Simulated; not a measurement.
# B3N6LiY4, PBE: a self-consistent calculation at fixed positions

Program: an electronic-structure code (development build), plane waves with its own PAW datasets. The cell is a known structure type with other elements put in, at an estimated volume. It was generated, and needn't be a real material.

## Input

Lengths are in Å, energies in eV and positions fractional. Keys for the starting density, mixing and convergence are left out.

```yaml
crystal:
  lattice:
    - [-3.651586, 3.651586, 3.651586]
    - [3.651586, -3.651586, 3.651586]
    - [3.651586, 3.651586, -3.651586]
  atoms:
    - { symbol: B, position: [0.0, 0.5, 0.5] }
    - { symbol: B, position: [0.5, 0.0, 0.5] }
    - { symbol: B, position: [0.5, 0.5, 0.0] }
    - { symbol: "N", position: [0.0, 0.3179, 0.3179] }
    - { symbol: "N", position: [0.3179, 0.0, 0.3179] }
    - { symbol: "N", position: [0.0, 0.6821, 0.6821] }
    - { symbol: "N", position: [0.6821, 0.0, 0.6821] }
    - { symbol: "N", position: [0.3179, 0.3179, 0.0] }
    - { symbol: "N", position: [0.6821, 0.6821, 0.0] }
    - { symbol: Li, position: [0.0, 0.0, 0.0] }
    - { symbol: "Y", position: [0.5, 0.5, 0.5] }
    - { symbol: "Y", position: [0.5, 0.0, 0.0] }
    - { symbol: "Y", position: [0.0, 0.0, 0.5] }
    - { symbol: "Y", position: [0.0, 0.5, 0.0] }
kpoints:
  mp_grid: { grid: [4, 4, 4], shift: [0.0, 0.0, 0.0] }
magnetization:
  spin_polarized: false
scf:
  occupations: { method: fermi_dirac }
  lower_state_search: "off"
hamiltonian:
  pseudopotentials: { kind: paw }
  xc: pbe
basis:
  ecutwfc: 420
```

## Result

- Free energy: -18384.7747 eV per cell, -1313.1982 eV per atom (its zero depends on the PAW datasets)
- Energy extrapolated to zero smearing: -18384.6719 eV per cell
- Valence electrons: 86
- k-points at the start of the run: 8
- Spin: not polarised

Electrons near each atom are the smooth valence density's integral over a sphere (radii in Å: B 1.15, N 1.02, Li 1.40, Y 1.40). The spheres may overlap, only waves up to 11 Å⁻¹ are summed, and the values aren't ionic charges.

| Atom | Electrons |
|---|---|
| B 1 | 4.50 |
| B 2 | 4.50 |
| B 3 | 4.50 |
| N 4 | 5.10 |
| N 5 | 5.10 |
| N 6 | 5.10 |
| N 7 | 5.10 |
| N 8 | 5.10 |
| N 9 | 5.10 |
| Li 10 | 2.90 |
| Y 11 | 8.84 |
| Y 12 | 8.84 |
| Y 13 | 8.84 |
| Y 14 | 8.84 |

Long-wave Fourier components of the smooth valence density, as its integral over the cell times exp(-iG·r), in electrons:

| h k l | d, Å | Re | Im |
|---|---|---|---|
| 0 0 1 | 5.164 | 1.75 | 0.00 |
| 0 1 0 | 5.164 | 1.75 | 0.00 |
| 0 1 -1 | 5.164 | 1.75 | 0.00 |
| 1 0 0 | 5.164 | 1.75 | 0.00 |
| 1 0 -1 | 5.164 | 1.75 | 0.00 |
| 1 -1 0 | 5.164 | 1.75 | 0.00 |
| 1 1 -1 | 3.652 | -7.94 | 0.00 |
| 1 -1 1 | 3.652 | -7.94 | 0.00 |
| 1 -1 -1 | 3.652 | -7.94 | 0.00 |
| 0 1 1 | 2.982 | -9.77 | 0.00 |
| 0 1 -2 | 2.982 | -9.77 | 0.00 |
| 0 2 -1 | 2.982 | -9.77 | 0.00 |
| 1 0 1 | 2.982 | -9.77 | 0.00 |
| 1 0 -2 | 2.982 | -9.77 | 0.00 |

This state isn't known to be the ground state.
